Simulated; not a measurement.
# Se, a composed functional: a self-consistent calculation at fixed positions

Program: an electronic-structure code (development build), plane waves with its own PAW datasets. The cell is a known structure type with other elements put in, at an estimated volume. It was generated, and needn't be a real material.

## Input

Lengths are in Å, energies in eV and positions fractional. Keys for the starting density, mixing and convergence are left out.

```yaml
crystal:
  lattice:
    - [-2.013815, 2.013815, 1.658075]
    - [2.013815, -2.013815, 1.658075]
    - [2.013815, 2.013815, -1.658075]
  atoms:
    - { symbol: Se, position: [0.0, 0.0, 0.0] }
kpoints:
  mp_grid: { grid: [7, 7, 6], shift: [0.5, 0.5, 0.5] }
magnetization:
  spin_polarized: false
scf:
  occupations: { method: cold, width: 0.0113 }
  lower_state_search: "off"
hamiltonian:
  pseudopotentials: { kind: paw }
  xc: { exchange: r2scan, correlation: pbe }
basis:
  ecutwfc: 500
```

## Result

- Free energy: -5476.3863 eV per cell, -5476.3863 eV per atom (its zero depends on the PAW datasets)
- Energy extrapolated to zero smearing: -5476.3863 eV per cell
- Valence electrons: 16
- k-points at the start of the run: 84
- Spin: not polarised

Electrons near each atom are the smooth valence density's integral over a sphere (radii in Å: Se 1.40). The spheres may overlap, only waves up to 11 Å⁻¹ are summed, and the values aren't ionic charges.

| Atom | Electrons |
|---|---|
| Se 1 | 14.47 |

Long-wave Fourier components of the smooth valence density, as its integral over the cell times exp(-iG·r), in electrons:

| h k l | d, Å | Re | Im |
|---|---|---|---|
| 1 -1 0 | 2.848 | 10.4 | 0.00 |
| 0 0 1 | 2.848 | 10.4 | 0.00 |
| 0 1 0 | 2.560 | 9.62 | 0.00 |
| 0 1 -1 | 2.560 | 9.62 | 0.00 |
| 1 0 0 | 2.560 | 9.62 | 0.00 |
| 1 0 -1 | 2.560 | 9.62 | 0.00 |
| 1 -1 1 | 2.014 | 7.77 | 0.00 |
| 1 -1 -1 | 2.014 | 7.77 | 0.00 |
| 1 1 -1 | 1.658 | 6.39 | 0.00 |
| 0 1 1 | 1.583 | 6.05 | 0.00 |
| 0 1 -2 | 1.583 | 6.04 | 0.00 |
| 1 0 1 | 1.583 | 6.05 | 0.00 |
| 1 0 -2 | 1.583 | 6.04 | 0.00 |
| 1 -2 0 | 1.583 | 6.04 | 0.00 |

This state isn't known to be the ground state.
